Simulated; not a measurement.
# Na4Ge2S8, r2SCAN: a self-consistent calculation at fixed positions

Program: an electronic-structure code (development build), plane waves with its own PAW datasets. The cell is a known structure type with other elements put in, then strained and with its atoms displaced. It was generated, and needn't be a real material.

## Input

Lengths are in Å, energies in eV and positions fractional. Keys for the starting density, mixing and convergence are left out.

```yaml
crystal:
  lattice:
    - [-0.045882, 6.608768, -0.039118]
    - [6.622728, -3.350244, 0.09849]
    - [-1.989713, 3.361462, -7.543382]
  atoms:
    - { symbol: Na, position: [0.167269, 0.057635, 0.708776] }
    - { symbol: Na, position: [0.83636, 0.95572, 0.29694] }
    - { symbol: Na, position: [0.427214, 0.686248, 0.851931] }
    - { symbol: Na, position: [0.573957, 0.322242, 0.160613] }
    - { symbol: Ge, position: [0.165542, 0.617908, 0.304225] }
    - { symbol: Ge, position: [0.858035, 0.397358, 0.697953] }
    - { symbol: S, position: [0.304172, 0.888117, 0.26605] }
    - { symbol: S, position: [0.692506, 0.102918, 0.727823] }
    - { symbol: S, position: [0.12748, 0.367994, 0.113066] }
    - { symbol: S, position: [0.868623, 0.645422, 0.887574] }
    - { symbol: S, position: [0.311588, 0.635464, 0.486495] }
    - { symbol: S, position: [0.16614, 0.367706, 0.520705] }
    - { symbol: S, position: [0.680352, 0.384904, 0.522217] }
    - { symbol: S, position: [0.832285, 0.614459, 0.465726] }
kpoints:
  mp_grid: { grid: [3, 3, 3], shift: [0.0, 0.0, 0.5] }
magnetization:
  spin_polarized: false
scf:
  occupations: { method: cold, width: 0.1071 }
  lower_state_search: "off"
hamiltonian:
  pseudopotentials: { kind: paw }
  xc: r2scan
basis:
  ecutwfc: 500
```

## Result

- Free energy: -21809.8694 eV per cell, -1557.8478 eV per atom (its zero depends on the PAW datasets)
- Energy extrapolated to zero smearing: -21809.8694 eV per cell
- Valence electrons: 112
- k-points at the start of the run: 14
- Spin: not polarised

Electrons near each atom are the smooth valence density's integral over a sphere (radii in Å: Na 1.40, Ge 1.40, S 1.32). The spheres may overlap, only waves up to 11 Å⁻¹ are summed, and the values aren't ionic charges.

| Atom | Electrons |
|---|---|
| Na 1 | 8.09 |
| Na 2 | 8.09 |
| Na 3 | 8.11 |
| Na 4 | 8.11 |
| Ge 5 | 14.83 |
| Ge 6 | 14.49 |
| S 7 | 5.74 |
| S 8 | 5.55 |
| S 9 | 5.69 |
| S 10 | 5.70 |
| S 11 | 6.01 |
| S 12 | 6.03 |
| S 13 | 6.25 |
| S 14 | 6.37 |

Long-wave Fourier components of the smooth valence density, as its integral over the cell times exp(-iG·r), in electrons:

| h k l | d, Å | Re | Im |
|---|---|---|---|
| 0 0 1 | 7.499 | -17.5 | -0.43 |
| 0 1 0 | 6.365 | -23.3 | 1.01 |
| 1 -1 1 | 5.748 | 11.1 | 0.59 |
| 1 0 0 | 5.659 | 12.0 | -1.03 |
| 0 1 -1 | 5.644 | -4.88 | 0.41 |
| 1 -1 0 | 5.251 | -20.0 | 0.70 |
| 1 0 1 | 5.249 | -22.9 | 1.13 |
| 0 1 1 | 4.322 | 14.1 | 0.52 |
| 1 -1 2 | 4.088 | 0.70 | 0.82 |
| 1 0 -1 | 4.025 | 0.52 | -1.07 |
| 0 0 2 | 3.750 | -26.5 | 1.01 |
| 1 -2 1 | 3.686 | 10.1 | -1.71 |
| 0 1 -2 | 3.685 | 19.9 | 0.04 |
| 1 1 0 | 3.638 | 10.9 | -1.04 |

This state isn't known to be the ground state.
